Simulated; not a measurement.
# O4Nd2, a composed functional: a self-consistent calculation at fixed positions

Program: an electronic-structure code (development build), plane waves with its own PAW datasets. The cell is a known structure type with other elements put in, then strained and with its atoms displaced. It was generated, and needn't be a real material.

## Input

Lengths are in Å, energies in eV and positions fractional. Keys for the starting density, mixing and convergence are left out.

```yaml
crystal:
  lattice:
    - [1.943021, 3.362103, 0.001412]
    - [-1.940052, 3.360389, 0.00365]
    - [-0.004696, -2.235989, 6.451032]
  atoms:
    - { symbol: O, position: [0.109188, 0.138681, 0.373838] }
    - { symbol: O, position: [0.888143, 0.874516, 0.636975] }
    - { symbol: Nd, position: [0.263055, 0.220966, 0.723568] }
    - { symbol: Nd, position: [0.758614, 0.756291, 0.275086] }
    - { symbol: O, position: [0.375247, 0.360642, 0.098972] }
    - { symbol: O, position: [0.651731, 0.619188, 0.889586] }
kpoints:
  mp_grid: { grid: [5, 5, 3], shift: [0.0, 0.0, 0.0] }
magnetization:
  spin_polarized: false
scf:
  occupations: { method: tetrahedron }
  lower_state_search: "off"
hamiltonian:
  pseudopotentials: { kind: paw }
  xc: { exchange: rpbe, correlation: pbe }
basis:
  ecutwfc: 420
```

## Result

- Free energy: -16963.4423 eV per cell, -2827.2404 eV per atom (its zero depends on the PAW datasets)
- Valence electrons: 52
- k-points at the start of the run: 38
- Spin: not polarised

Electrons near each atom are the smooth valence density's integral over a sphere (radii in Å: O 0.95, Nd 1.40). The spheres may overlap, only waves up to 11 Å⁻¹ are summed, and the values aren't ionic charges.

| Atom | Electrons |
|---|---|
| O 1 | 5.70 |
| O 2 | 5.69 |
| Nd 3 | 11.61 |
| Nd 4 | 11.55 |
| O 5 | 5.54 |
| O 6 | 5.54 |

Long-wave Fourier components of the smooth valence density, as its integral over the cell times exp(-iG·r), in electrons:

| h k l | d, Å | Re | Im |
|---|---|---|---|
| 0 0 1 | 6.453 | -2.31 | 0.59 |
| 1 0 0 | 3.314 | 1.04 | 0.61 |
| 0 1 0 | 3.313 | 1.56 | -0.58 |
| 1 1 -1 | 3.311 | 1.10 | 0.39 |
| 0 0 2 | 3.226 | -11.9 | 0.10 |
| 1 0 -1 | 3.178 | -14.6 | 1.02 |
| 1 1 0 | 3.177 | -14.5 | -0.04 |
| 0 1 -1 | 3.173 | -14.1 | -0.96 |
| 0 1 1 | 2.763 | -5.74 | 0.66 |
| 1 0 1 | 2.762 | -5.31 | -0.12 |
| 1 1 -2 | 2.759 | -5.60 | 0.44 |
| 1 1 1 | 2.540 | 0.75 | 0.50 |
| 1 0 -2 | 2.539 | 2.41 | -1.41 |
| 0 1 -2 | 2.536 | 0.14 | -0.08 |

This state isn't known to be the ground state.
